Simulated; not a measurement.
# Lu4In4Rh3, r2SCAN: a self-consistent calculation at fixed positions

Program: an electronic-structure code (development build), plane waves with its own PAW datasets. The cell is a crystal's, with a point defect. It was generated, and needn't be a real material.

## Input

Lengths are in Å, energies in eV and positions fractional. Keys for the starting density, mixing and convergence are left out.

```yaml
crystal:
  lattice:
    - [7.078549, 0.120505, 0.052914]
    - [0.072118, 3.873996, 0.000699]
    - [0.065018, 0.001436, 8.483359]
  atoms:
    - { symbol: Lu, position: [0.034979, 0.239519, 0.825544] }
    - { symbol: Lu, position: [0.465344, 0.762634, 0.338489] }
    - { symbol: Lu, position: [0.548017, 0.238534, 0.666226] }
    - { symbol: Lu, position: [0.970143, 0.732412, 0.168927] }
    - { symbol: In, position: [0.129291, 0.226779, 0.446318] }
    - { symbol: In, position: [0.358423, 0.760015, 0.935409] }
    - { symbol: In, position: [0.646713, 0.244062, 0.061046] }
    - { symbol: In, position: [0.85296, 0.762206, 0.552841] }
    - { symbol: Rh, position: [0.74554, 0.253793, 0.362605] }
    - { symbol: Rh, position: [0.741426, 0.727682, 0.863457] }
    - { symbol: Rh, position: [0.257539, 0.225011, 0.132754] }
kpoints:
  mp_grid: { grid: [3, 5, 2], shift: [0.5, 0.0, 0.0] }
magnetization:
  spin_polarized: false
scf:
  occupations: { method: fermi_dirac }
  lower_state_search: "off"
hamiltonian:
  pseudopotentials: { kind: paw }
  xc: r2scan
basis:
  ecutwfc: 500
```

## Result

- Free energy: -100675.1522 eV per cell, -9152.2866 eV per atom (its zero depends on the PAW datasets)
- Energy extrapolated to zero smearing: -100675.0685 eV per cell
- Valence electrons: 203
- k-points at the start of the run: 16
- Spin: not polarised

Electrons near each atom are the smooth valence density's integral over a sphere (radii in Å: Lu 1.40, In 1.40, Rh 1.40). The spheres may overlap, only waves up to 11 Å⁻¹ are summed, and the values aren't ionic charges.

| Atom | Electrons |
|---|---|
| Lu 1 | 22.84 |
| Lu 2 | 22.90 |
| Lu 3 | 22.87 |
| Lu 4 | 22.91 |
| In 5 | 11.64 |
| In 6 | 11.72 |
| In 7 | 11.75 |
| In 8 | 11.78 |
| Rh 9 | 16.54 |
| Rh 10 | 16.49 |
| Rh 11 | 16.47 |

Long-wave Fourier components of the smooth valence density, as its integral over the cell times exp(-iG·r), in electrons:

| h k l | d, Å | Re | Im |
|---|---|---|---|
| 0 0 1 | 8.483 | 8.30 | -11.0 |
| 1 0 0 | 7.074 | -0.70 | 17.8 |
| 1 0 1 | 5.474 | 4.18 | -11.3 |
| 1 0 -1 | 5.393 | 27.2 | -11.2 |
| 0 0 2 | 4.241 | -17.9 | 13.4 |
| 0 1 0 | 3.872 | 4.98 | -12.8 |
| 1 0 2 | 3.662 | -5.65 | -4.15 |
| 1 0 -2 | 3.614 | 1.89 | -0.06 |
| 2 0 0 | 3.537 | 23.1 | -4.97 |
| 0 1 -1 | 3.523 | -27.7 | 7.46 |
| 0 1 1 | 3.522 | 22.5 | 7.87 |
| 1 1 0 | 3.449 | -12.0 | -5.85 |
| 1 -1 0 | 3.347 | 6.22 | -4.03 |
| 2 0 1 | 3.282 | 8.50 | 8.58 |

This state isn't known to be the ground state.
